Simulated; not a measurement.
# Sr2N, PBE: a self-consistent calculation at fixed positions

Program: an electronic-structure code (development build), plane waves with its own PAW datasets. The cell is a known structure type with other elements put in, at an estimated volume. It was generated, and needn't be a real material.

## Input

Lengths are in Å, energies in eV and positions fractional. Keys for the starting density, mixing and convergence are left out.

```yaml
crystal:
  lattice:
    - [1.880841, 3.257708, 0.0]
    - [-1.880841, 3.257708, 0.0]
    - [-1.880841, 1.0859, 6.93714]
  atoms:
    - { symbol: Sr, position: [0.2669, 0.4662, 0.8007] }
    - { symbol: Sr, position: [0.7331, 0.5338, 0.1993] }
    - { symbol: "N", position: [0.0, 0.0, 0.0] }
kpoints:
  mp_grid: { grid: [6, 6, 3], shift: [0.0, 0.5, 0.0] }
magnetization:
  spin_polarized: false
scf:
  occupations: { method: fermi_dirac }
  lower_state_search: "off"
hamiltonian:
  pseudopotentials: { kind: paw }
  xc: pbe
basis:
  ecutwfc: 420
```

## Result

- Free energy: -7474.0519 eV per cell, -2491.3506 eV per atom (its zero depends on the PAW datasets)
- Energy extrapolated to zero smearing: -7474.0335 eV per cell
- Valence electrons: 25
- k-points at the start of the run: 33
- Spin: not polarised

Electrons near each atom are the smooth valence density's integral over a sphere (radii in Å: Sr 1.40, N 1.02). The spheres may overlap, only waves up to 11 Å⁻¹ are summed, and the values aren't ionic charges.

| Atom | Electrons |
|---|---|
| Sr 1 | 8.14 |
| Sr 2 | 8.14 |
| N 3 | 4.72 |

Long-wave Fourier components of the smooth valence density, as its integral over the cell times exp(-iG·r), in electrons:

| h k l | d, Å | Re | Im |
|---|---|---|---|
| 0 0 1 | 6.937 | 10.1 | 0.00 |
| 0 0 2 | 3.469 | -4.57 | 0.00 |
| 0 1 1 | 3.219 | 2.77 | 0.00 |
| 1 1 0 | 3.219 | 2.78 | 0.00 |
| 1 0 0 | 3.219 | 2.78 | 0.00 |
| 0 1 0 | 3.109 | -5.83 | 0.00 |
| 1 0 -1 | 3.109 | -5.83 | 0.00 |
| 1 1 1 | 3.109 | -5.83 | 0.00 |
| 1 0 1 | 2.761 | 11.0 | 0.00 |
| 1 1 -1 | 2.761 | 11.0 | 0.00 |
| 0 1 2 | 2.761 | 11.0 | 0.00 |
| 0 1 -1 | 2.565 | -0.87 | 0.00 |
| 1 0 -2 | 2.565 | -0.87 | 0.00 |
| 1 1 2 | 2.565 | -0.87 | 0.00 |

This state isn't known to be the ground state.
